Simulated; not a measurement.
# K2LiAlF5P, a composed functional: a self-consistent calculation at fixed positions

Program: an electronic-structure code (development build), plane waves with its own PAW datasets. The cell is a crystal's, with a point defect. It was generated, and needn't be a real material.

## Input

Lengths are in Å, energies in eV and positions fractional. Keys for the starting density, mixing and convergence are left out.

```yaml
crystal:
  lattice:
    - [0.205718, 3.980996, 4.002511]
    - [4.074251, 0.166408, 4.04182]
    - [4.144381, 4.090436, 0.096278]
  atoms:
    - { symbol: K, position: [0.259366, 0.286469, 0.253272] }
    - { symbol: K, position: [0.778359, 0.752233, 0.783533] }
    - { symbol: Li, position: [0.494089, 0.485801, 0.485925] }
    - { symbol: Al, position: [0.978772, 0.029362, 0.961578] }
    - { symbol: F, position: [0.78029, 0.253727, 0.216048] }
    - { symbol: F, position: [0.2404, 0.789462, 0.178255] }
    - { symbol: F, position: [0.235733, 0.788685, 0.747987] }
    - { symbol: F, position: [0.76484, 0.222983, 0.756242] }
    - { symbol: F, position: [0.211508, 0.215175, 0.780754] }
    - { symbol: P, position: [0.740626, 0.792183, 0.230649] }
kpoints:
  mp_grid: { grid: [4, 4, 4], shift: [0.0, 0.5, 0.5] }
magnetization:
  spin_polarized: false
scf:
  occupations: { method: fermi_dirac }
  lower_state_search: "off"
hamiltonian:
  pseudopotentials: { kind: paw }
  xc: { exchange: rpw86, correlation: lyp }
basis:
  ecutwfc: 420
```

## Result

- Free energy: -8726.4268 eV per cell, -872.6427 eV per atom (its zero depends on the PAW datasets)
- Energy extrapolated to zero smearing: -8726.3650 eV per cell
- Valence electrons: 64
- k-points at the start of the run: 32
- Spin: not polarised

Electrons near each atom are the smooth valence density's integral over a sphere (radii in Å: K 1.40, Li 1.40, Al 1.40, F 0.96, P 1.39). The spheres may overlap, only waves up to 11 Å⁻¹ are summed, and the values aren't ionic charges.

| Atom | Electrons |
|---|---|
| K 1 | 7.98 |
| K 2 | 7.97 |
| Li 3 | 3.14 |
| Al 4 | 5.54 |
| F 5 | 6.74 |
| F 6 | 6.75 |
| F 7 | 6.76 |
| F 8 | 6.82 |
| F 9 | 6.82 |
| P 10 | 4.77 |

Long-wave Fourier components of the smooth valence density, as its integral over the cell times exp(-iG·r), in electrons:

| h k l | d, Å | Re | Im |
|---|---|---|---|
| 1 1 1 | 4.772 | 2.86 | -2.63 |
| 0 0 1 | 4.622 | 6.29 | 3.56 |
| 0 1 0 | 4.513 | 3.89 | -3.48 |
| 1 0 0 | 4.455 | 3.89 | -2.99 |
| 0 1 1 | 3.998 | 0.18 | 5.44 |
| 1 1 0 | 3.972 | 7.09 | -1.90 |
| 1 0 1 | 3.945 | 1.02 | 2.87 |
| 1 1 2 | 2.910 | -2.14 | -7.16 |
| 1 2 1 | 2.866 | 4.65 | -2.45 |
| 2 1 1 | 2.817 | 4.32 | -8.94 |
| 0 1 -1 | 2.782 | 6.08 | -1.91 |
| 1 0 -1 | 2.772 | 5.14 | -2.85 |
| 1 -1 0 | 2.716 | -2.21 | -0.41 |
| 1 2 2 | 2.480 | -0.76 | -3.49 |

This state isn't known to be the ground state.
